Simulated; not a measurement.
# Ru2LiS6Ag3, BLYP: a self-consistent calculation at fixed positions

Program: an electronic-structure code (development build), plane waves with its own PAW datasets. The cell is a known structure type with other elements put in, at an estimated volume. It was generated, and needn't be a real material.

## Input

Lengths are in Å, energies in eV and positions fractional. Keys for the starting density, mixing and convergence are left out.

```yaml
crystal:
  lattice:
    - [2.986802, 5.164192, 0.0]
    - [2.986802, -5.164192, 0.0]
    - [2.020822, 0.0, -7.181619]
  atoms:
    - { symbol: Ru, position: [0.3337, 0.6663, 0.0] }
    - { symbol: Ru, position: [0.6663, 0.3337, 0.0] }
    - { symbol: Li, position: [0.0, 0.0, 0.0] }
    - { symbol: S, position: [0.39, 0.39, 0.848] }
    - { symbol: S, position: [0.61, 0.61, 0.152] }
    - { symbol: S, position: [0.7214, 0.0746, 0.836] }
    - { symbol: S, position: [0.9254, 0.2786, 0.164] }
    - { symbol: S, position: [0.2786, 0.9254, 0.164] }
    - { symbol: S, position: [0.0746, 0.7214, 0.836] }
    - { symbol: Ag, position: [0.8234, 0.1766, 0.5] }
    - { symbol: Ag, position: [0.1766, 0.8234, 0.5] }
    - { symbol: Ag, position: [0.5, 0.5, 0.5] }
kpoints:
  mp_grid: { grid: [4, 4, 3], shift: [0.0, 0.0, 0.5] }
magnetization:
  spin_polarized: false
scf:
  occupations: { method: fermi_dirac, width: 0.0136 }
  lower_state_search: "off"
hamiltonian:
  pseudopotentials: { kind: paw }
  xc: blyp
basis:
  ecutwfc: 420
```

## Result

- Free energy: -40248.0297 eV per cell, -3354.0025 eV per atom (its zero depends on the PAW datasets)
- Energy extrapolated to zero smearing: -40248.0237 eV per cell
- Valence electrons: 128
- k-points at the start of the run: 17
- Spin: not polarised

Electrons near each atom are the smooth valence density's integral over a sphere (radii in Å: Ru 1.40, Li 1.40, S 1.32, Ag 1.40). The spheres may overlap, only waves up to 11 Å⁻¹ are summed, and the values aren't ionic charges.

| Atom | Electrons |
|---|---|
| Ru 1 | 15.80 |
| Ru 2 | 15.80 |
| Li 3 | 3.47 |
| S 4 | 5.61 |
| S 5 | 5.61 |
| S 6 | 5.60 |
| S 7 | 5.60 |
| S 8 | 5.60 |
| S 9 | 5.60 |
| Ag 10 | 18.03 |
| Ag 11 | 18.03 |
| Ag 12 | 17.95 |

Long-wave Fourier components of the smooth valence density, as its integral over the cell times exp(-iG·r), in electrons:

| h k l | d, Å | Re | Im |
|---|---|---|---|
| 0 0 1 | 7.182 | -4.27 | 0.00 |
| 1 -1 0 | 5.164 | -16.0 | 0.00 |
| 0 1 0 | 5.024 | -13.0 | 0.00 |
| 1 0 0 | 5.024 | -13.0 | 0.00 |
| 0 1 1 | 4.668 | -8.79 | 0.00 |
| 1 0 1 | 4.668 | -8.79 | 0.00 |
| 1 -1 1 | 4.193 | -6.92 | 0.00 |
| 1 -1 -1 | 4.193 | -6.92 | 0.00 |
| 0 1 -1 | 3.724 | -8.62 | 0.00 |
| 1 0 -1 | 3.724 | -8.62 | 0.00 |
| 0 0 2 | 3.591 | 57.8 | 0.00 |
| 0 1 2 | 3.316 | -9.68 | 0.00 |
| 1 0 2 | 3.316 | -9.68 | 0.00 |
| 1 1 1 | 2.960 | -27.0 | 0.00 |

This state isn't known to be the ground state.
